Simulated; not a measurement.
# Ce2Si2Os2, r2SCAN: a self-consistent calculation at fixed positions

Program: an electronic-structure code (development build), plane waves with its own PAW datasets. The cell is strained, with displaced atoms. It was generated, and needn't be a real material.

## Input

Lengths are in Å, energies in eV and positions fractional. Keys for the starting density, mixing and convergence are left out.

```yaml
crystal:
  lattice:
    - [4.25143, -0.106503, -0.062987]
    - [-0.106503, 4.137608, 0.106133]
    - [-0.10515, 0.177177, 7.230254]
  atoms:
    - { symbol: Ce, position: [0.191035, 0.22844, 0.692198], spin: 1.0 }
    - { symbol: Ce, position: [0.705584, 0.759607, 0.326645], spin: 1.0 }
    - { symbol: Si, position: [0.213072, 0.251903, 0.18492] }
    - { symbol: Si, position: [0.753732, 0.7565, 0.83566] }
    - { symbol: Os, position: [0.751149, 0.263094, 0.012111], spin: 2.0 }
    - { symbol: Os, position: [0.29467, 0.801086, 0.979152], spin: 2.0 }
kpoints:
  mp_grid: { grid: [4, 4, 3], shift: [0.0, 0.0, 0.0] }
magnetization:
  spin_polarized: true
  magnetic_field: -74.77
scf:
  occupations: { method: fermi_dirac }
hamiltonian:
  pseudopotentials: { kind: paw }
  xc: r2scan
basis:
  ecutwfc: 500
```

## Result

- Free energy: -37255.7693 eV per cell, -6209.2949 eV per atom (its zero depends on the PAW datasets)
- Energy extrapolated to zero smearing: -37255.6601 eV per cell
- Valence electrons: 64
- k-points at the start of the run: 26
- Spin: collinear
- Total spin moment of the cell: about -2.4 μB

Electrons near each atom are the smooth valence density's integral over a sphere (radii in Å: Ce 1.40, Si 1.40, Os 1.40). The spheres may overlap, only waves up to 11 Å⁻¹ are summed, and the values aren't ionic charges. The spin moments are the program's own, from other spheres that don't overlap.

| Atom | Electrons | Spin moment, μB |
|---|---|---|
| Ce 1 | 9.45 | -0.77 |
| Ce 2 | 9.35 | -0.99 |
| Si 3 | 3.76 | 0.01 |
| Si 4 | 4.10 | 0.01 |
| Os 5 | 15.19 | 0.03 |
| Os 6 | 15.22 | 0.03 |

Long-wave Fourier components of the smooth valence density, as its integral over the cell times exp(-iG·r), in electrons:

| h k l | d, Å | Re | Im |
|---|---|---|---|
| 0 0 1 | 7.221 | 23.6 | 1.10 |
| 1 0 0 | 4.246 | -2.03 | 0.72 |
| 0 1 0 | 4.130 | 4.23 | -0.52 |
| 1 0 -1 | 3.705 | -12.6 | -2.89 |
| 0 1 1 | 3.663 | 7.83 | 0.01 |
| 1 0 1 | 3.617 | 6.86 | 2.86 |
| 0 0 2 | 3.611 | 10.9 | 2.42 |
| 0 1 -1 | 3.512 | -3.46 | -2.06 |
| 1 -1 0 | 3.037 | -7.36 | 1.85 |
| 1 1 0 | 2.890 | 6.13 | -8.97 |
| 1 -1 -1 | 2.857 | -20.2 | -1.64 |
| 1 0 -2 | 2.789 | 0.61 | 3.87 |
| 0 1 2 | 2.787 | -9.20 | 0.94 |
| 1 -1 1 | 2.745 | -18.3 | -1.90 |

This state isn't known to be the ground state. An open f shell has many self-consistent states, and a run often ends in a higher one.
